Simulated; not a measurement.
# Ni5Yb, r2SCAN: a self-consistent calculation at fixed positions

Program: an electronic-structure code (development build), plane waves with its own PAW datasets. The cell matches entry 1537958 of the Crystallography Open Database, at 0.968 times its volume per atom.

## Input

Lengths are in Å, energies in eV and positions fractional. Keys for the starting density, mixing and convergence are left out.

```yaml
crystal:
  lattice:
    - [4.79459462, 0.0, 0.0]
    - [-2.39729731, 4.15224555, 0.0]
    - [0.0, 0.0, 3.91916317]
  atoms:
    - { symbol: Ni, position: [0.5, 0.0, 0.5] }
    - { symbol: Ni, position: [0.5, 0.5, 0.5] }
    - { symbol: Ni, position: [0.0, 0.5, 0.5] }
    - { symbol: Yb, position: [0.0, 0.0, 0.0] }
    - { symbol: Ni, position: [0.3333, 0.6667, 0.0] }
    - { symbol: Ni, position: [0.6666, 0.3333, 0.0] }
kpoints:
  mp_grid: { grid: [4, 4, 5], shift: [0.0, 0.0, 0.0] }
magnetization:
  spin_polarized: true
scf:
  occupations: { method: fermi_dirac }
hamiltonian:
  pseudopotentials: { kind: paw }
  xc: r2scan
basis:
  ecutwfc: 500
```

## Result

- Free energy: -43033.6476 eV per cell, -7172.2746 eV per atom (its zero depends on the PAW datasets)
- Energy extrapolated to zero smearing: -43033.5179 eV per cell
- Valence electrons: 114
- k-points at the start of the run: 21
- Spin: collinear
- Total spin moment of the cell: about -3.0 μB

Electrons near each atom are the smooth valence density's integral over a sphere (radii in Å: Ni 1.38, Yb 1.40). The spheres may overlap, only waves up to 11 Å⁻¹ are summed, and the values aren't ionic charges. The spin moments are the program's own, from other spheres that don't overlap.

| Atom | Electrons | Spin moment, μB |
|---|---|---|
| Ni 1 | 17.96 | -0.62 |
| Ni 2 | 17.96 | -0.62 |
| Ni 3 | 17.96 | -0.62 |
| Yb 4 | 22.24 | -0.46 |
| Ni 5 | 17.97 | -0.54 |
| Ni 6 | 17.97 | -0.54 |

Long-wave Fourier components of the smooth valence density, as its integral over the cell times exp(-iG·r), in electrons:

| h k l | d, Å | Re | Im |
|---|---|---|---|
| 0 1 0 | 4.152 | -11.7 | 0.00 |
| 1 0 0 | 4.152 | -11.7 | 0.00 |
| 1 -1 0 | 4.152 | -11.7 | 0.00 |
| 0 0 1 | 3.919 | 3.67 | 0.00 |
| 0 1 1 | 2.850 | 15.9 | 0.00 |
| 0 1 -1 | 2.850 | 15.9 | 0.00 |
| 1 0 1 | 2.850 | 15.9 | 0.00 |
| 1 0 -1 | 2.850 | 15.9 | 0.00 |
| 1 -1 1 | 2.850 | 15.9 | 0.00 |
| 1 -1 -1 | 2.850 | 15.9 | 0.00 |
| 1 1 0 | 2.397 | 25.9 | 0.01 |
| 1 -2 0 | 2.397 | 25.9 | 0.01 |
| 2 -1 0 | 2.397 | 25.9 | 0.02 |
| 0 2 0 | 2.076 | 33.8 | 0.00 |

This state isn't known to be the ground state.
